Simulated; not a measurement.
# Tl2Ba3Cl2C5, a composed functional: a self-consistent calculation at fixed positions

Program: an electronic-structure code (development build), plane waves with its own PAW datasets. The cell is a known structure type with other elements put in, at an estimated volume. It was generated, and needn't be a real material.

## Input

Lengths are in Å, energies in eV and positions fractional. Keys for the starting density, mixing and convergence are left out.

```yaml
crystal:
  lattice:
    - [0.0, 4.309559, 0.0]
    - [4.309559, 0.0, 0.0]
    - [2.15478, 2.15478, -12.565874]
  atoms:
    - { symbol: Tl, position: [0.5828, 0.5828, 0.8344] }
    - { symbol: Tl, position: [0.4172, 0.4172, 0.1656] }
    - { symbol: Ba, position: [0.0, 0.0, 0.0] }
    - { symbol: Ba, position: [0.1643, 0.1643, 0.6714] }
    - { symbol: Ba, position: [0.8357, 0.8357, 0.3286] }
    - { symbol: Cl, position: [0.7095, 0.7095, 0.581] }
    - { symbol: Cl, position: [0.2905, 0.2905, 0.419] }
    - { symbol: C, position: [0.5, 0.5, 0.0] }
    - { symbol: C, position: [0.5907, 0.0907, 0.8186] }
    - { symbol: C, position: [0.0907, 0.5907, 0.8186] }
    - { symbol: C, position: [0.4093, 0.9093, 0.1814] }
    - { symbol: C, position: [0.9093, 0.4093, 0.1814] }
kpoints:
  mp_grid: { grid: [4, 4, 2], shift: [0.5, 0.5, 0.0] }
magnetization:
  spin_polarized: false
scf:
  occupations: { method: gaussian, width: 0.0361 }
  lower_state_search: "off"
hamiltonian:
  pseudopotentials: { kind: paw }
  xc: { exchange: r2scan, correlation: pbesol }
basis:
  ecutwfc: 500
```

## Result

- Free energy: -44293.9907 eV per cell, -3691.1659 eV per atom (its zero depends on the PAW datasets)
- Energy extrapolated to zero smearing: -44293.9900 eV per cell
- Valence electrons: 90
- k-points at the start of the run: 12
- Spin: not polarised

Electrons near each atom are the smooth valence density's integral over a sphere (radii in Å: Tl 1.40, Ba 1.40, Cl 1.28, C 1.06). The spheres may overlap, only waves up to 11 Å⁻¹ are summed, and the values aren't ionic charges.

| Atom | Electrons |
|---|---|
| Tl 1 | 11.84 |
| Tl 2 | 11.84 |
| Ba 3 | 7.42 |
| Ba 4 | 7.42 |
| Ba 5 | 7.42 |
| Cl 6 | 6.28 |
| Cl 7 | 6.28 |
| C 8 | 3.57 |
| C 9 | 3.54 |
| C 10 | 3.54 |
| C 11 | 3.54 |
| C 12 | 3.54 |

Long-wave Fourier components of the smooth valence density, as its integral over the cell times exp(-iG·r), in electrons:

| h k l | d, Å | Re | Im |
|---|---|---|---|
| 0 0 1 | 12.566 | 11.7 | 0.00 |
| 0 0 2 | 6.283 | -10.8 | 0.00 |
| 0 1 0 | 4.248 | -10.1 | 0.00 |
| 0 1 1 | 4.248 | -10.1 | 0.00 |
| 1 0 0 | 4.248 | -10.1 | 0.00 |
| 1 0 1 | 4.248 | -10.1 | 0.00 |
| 0 0 3 | 4.189 | -11.0 | 0.00 |
| 0 1 -1 | 3.832 | -1.55 | 0.00 |
| 1 0 -1 | 3.832 | -1.55 | 0.00 |
| 0 1 2 | 3.832 | -1.55 | 0.00 |
| 1 0 2 | 3.832 | -1.55 | 0.00 |
| 0 1 -2 | 3.272 | 10.0 | 0.00 |
| 1 0 -2 | 3.272 | 10.0 | 0.00 |
| 0 1 3 | 3.272 | 10.0 | 0.00 |

This state isn't known to be the ground state.
